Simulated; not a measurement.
# Cr3Sn3Ti3, r2SCAN: a self-consistent calculation at fixed positions

Program: an electronic-structure code (development build), plane waves with its own PAW datasets. The cell is a known structure type with other elements put in, at an estimated volume. It was generated, and needn't be a real material.

## Input

Lengths are in Å, energies in eV and positions fractional. Keys for the starting density, mixing and convergence are left out.

```yaml
crystal:
  lattice:
    - [6.892727, 0.0, 0.0]
    - [-3.446364, 5.969277, 0.0]
    - [0.0, 0.0, 3.542972]
  atoms:
    - { symbol: Cr, position: [0.2536, 0.0, 0.0] }
    - { symbol: Cr, position: [0.7464, 0.7464, 0.0] }
    - { symbol: Cr, position: [0.0, 0.2536, 0.0] }
    - { symbol: Sn, position: [0.3333, 0.6667, 0.0] }
    - { symbol: Sn, position: [0.6667, 0.3333, 0.0] }
    - { symbol: Ti, position: [0.5937, 0.0, 0.5] }
    - { symbol: Ti, position: [0.4063, 0.4063, 0.5] }
    - { symbol: Ti, position: [0.0, 0.5937, 0.5] }
    - { symbol: Sn, position: [0.0, 0.0, 0.5] }
kpoints:
  mp_grid: { grid: [3, 3, 5], shift: [0.0, 0.0, 0.0] }
magnetization:
  spin_polarized: false
scf:
  occupations: { method: fermi_dirac }
  lower_state_search: "off"
hamiltonian:
  pseudopotentials: { kind: paw }
  xc: r2scan
basis:
  ecutwfc: 500
```

## Result

- Free energy: -35775.0929 eV per cell, -3975.0103 eV per atom (its zero depends on the PAW datasets)
- Energy extrapolated to zero smearing: -35774.8806 eV per cell
- Valence electrons: 120
- k-points at the start of the run: 12
- Spin: not polarised

Electrons near each atom are the smooth valence density's integral over a sphere (radii in Å: Cr 1.40, Sn 1.40, Ti 1.40). The spheres may overlap, only waves up to 11 Å⁻¹ are summed, and the values aren't ionic charges.

| Atom | Electrons |
|---|---|
| Cr 1 | 13.56 |
| Cr 2 | 13.56 |
| Cr 3 | 13.56 |
| Sn 4 | 12.79 |
| Sn 5 | 12.79 |
| Ti 6 | 10.89 |
| Ti 7 | 10.89 |
| Ti 8 | 10.89 |
| Sn 9 | 13.01 |

Long-wave Fourier components of the smooth valence density, as its integral over the cell times exp(-iG·r), in electrons:

| h k l | d, Å | Re | Im |
|---|---|---|---|
| 1 -1 0 | 5.969 | 5.08 | 0.00 |
| 1 0 0 | 5.969 | 5.09 | 0.00 |
| 0 1 0 | 5.969 | 5.09 | 0.00 |
| 0 0 1 | 3.543 | 16.0 | 0.00 |
| 2 -1 0 | 3.446 | 6.33 | 4.56 |
| 1 -2 0 | 3.446 | 6.33 | -4.56 |
| 1 1 0 | 3.446 | 6.33 | -4.56 |
| 1 -1 1 | 3.047 | -2.65 | 0.00 |
| 1 -1 -1 | 3.047 | -2.65 | 0.00 |
| 0 1 1 | 3.047 | -2.64 | 0.00 |
| 0 1 -1 | 3.047 | -2.64 | 0.00 |
| 1 0 1 | 3.047 | -2.64 | 0.00 |
| 1 0 -1 | 3.047 | -2.64 | 0.00 |
| 2 -2 0 | 2.985 | 3.43 | 0.00 |

This state isn't known to be the ground state.
